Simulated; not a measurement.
# Cu4Ag4S4, r2SCAN +U: a self-consistent calculation at fixed positions

Program: an electronic-structure code (development build), plane waves with its own PAW datasets. The cell matches entry 9011276 of the Crystallography Open Database, at 0.970 times its volume per atom.

## Input

Lengths are in Å, energies in eV and positions fractional. Keys for the starting density, mixing and convergence are left out.

```yaml
crystal:
  lattice:
    - [4.00556887, 0.0, 0.0]
    - [0.0, 6.52451446, 0.0]
    - [0.0, 0.0, 7.84881669]
  atoms:
    - { symbol: Cu, position: [0.0, 0.5674, 0.7297] }
    - { symbol: Cu, position: [0.0, 0.4326, 0.2297] }
    - { symbol: Cu, position: [0.5, 0.0663, 0.7424] }
    - { symbol: Cu, position: [0.5, 0.9337, 0.2424] }
    - { symbol: Ag, position: [0.0, 0.944, 0.5] }
    - { symbol: Ag, position: [0.0, 0.056, 0.0] }
    - { symbol: Ag, position: [0.5, 0.4402, 0.9728] }
    - { symbol: Ag, position: [0.5, 0.5598, 0.4728] }
    - { symbol: S, position: [0.0, 0.2161, 0.7215] }
    - { symbol: S, position: [0.0, 0.7839, 0.2215] }
    - { symbol: S, position: [0.5, 0.7133, 0.7594] }
    - { symbol: S, position: [0.5, 0.2867, 0.2594] }
kpoints:
  mp_grid: { grid: [5, 3, 3], shift: [0.0, 0.0, 0.0] }
magnetization:
  spin_polarized: false
scf:
  occupations: { method: fermi_dirac }
  lower_state_search: "off"
hamiltonian:
  pseudopotentials: { kind: paw }
  xc: r2scan
  hubbard:
    projectors: all-electron-ortho-atomic
    sites: [{ species: Cu, l: d, u_eff: 1.37 }]
basis:
  ecutwfc: 500
```

## Result

- Free energy: -60565.4925 eV per cell, -5047.1244 eV per atom (its zero depends on the PAW datasets)
- Energy extrapolated to zero smearing: -60565.4919 eV per cell
- Valence electrons: 176
- k-points at the start of the run: 12
- Spin: not polarised

Electrons near each atom are the smooth valence density's integral over a sphere (radii in Å: Cu 1.40, Ag 1.40, S 1.32). The spheres may overlap, only waves up to 11 Å⁻¹ are summed, and the values aren't ionic charges.

| Atom | Electrons |
|---|---|
| Cu 1 | 18.83 |
| Cu 2 | 18.83 |
| Cu 3 | 18.81 |
| Cu 4 | 18.81 |
| Ag 5 | 18.07 |
| Ag 6 | 18.07 |
| Ag 7 | 18.07 |
| Ag 8 | 18.07 |
| S 9 | 5.58 |
| S 10 | 5.58 |
| S 11 | 5.57 |
| S 12 | 5.57 |

Eigenvalues of the Hubbard occupation matrices (for one spin):

- Cu 1 3d: 0.97 0.98 0.98 0.99 0.99
- Cu 2 3d: 0.97 0.98 0.98 0.99 0.99
- Cu 3 3d: 0.97 0.98 0.98 0.99 0.99
- Cu 4 3d: 0.97 0.98 0.98 0.99 0.99

Long-wave Fourier components of the smooth valence density, as the integral over the cell of the density times exp(-iG·r), in electrons:

| h k l | d, Å | Re | Im |
|---|---|---|---|
| 0 1 0 | 6.524 | 0.21 | 0.00 |
| 0 1 1 | 5.017 | 1.80 | -21.9 |
| 0 1 -1 | 5.017 | -1.80 | -21.9 |
| 0 0 2 | 3.924 | -20.2 | -3.03 |
| 1 1 0 | 3.414 | -2.00 | 0.00 |
| 1 -1 0 | 3.414 | -2.00 | 0.00 |
| 0 1 2 | 3.363 | 1.00 | -4.66 |
| 0 1 -2 | 3.363 | 1.00 | 4.66 |
| 0 2 0 | 3.262 | 69.4 | 0.00 |
| 1 1 1 | 3.130 | -14.9 | -1.04 |
| 1 1 -1 | 3.130 | 14.9 | -1.04 |
| 1 -1 1 | 3.130 | 14.9 | 1.04 |
| 1 -1 -1 | 3.130 | -14.9 | 1.04 |
| 0 2 1 | 3.012 | 44.9 | 4.71 |

This state isn't known to be the ground state.
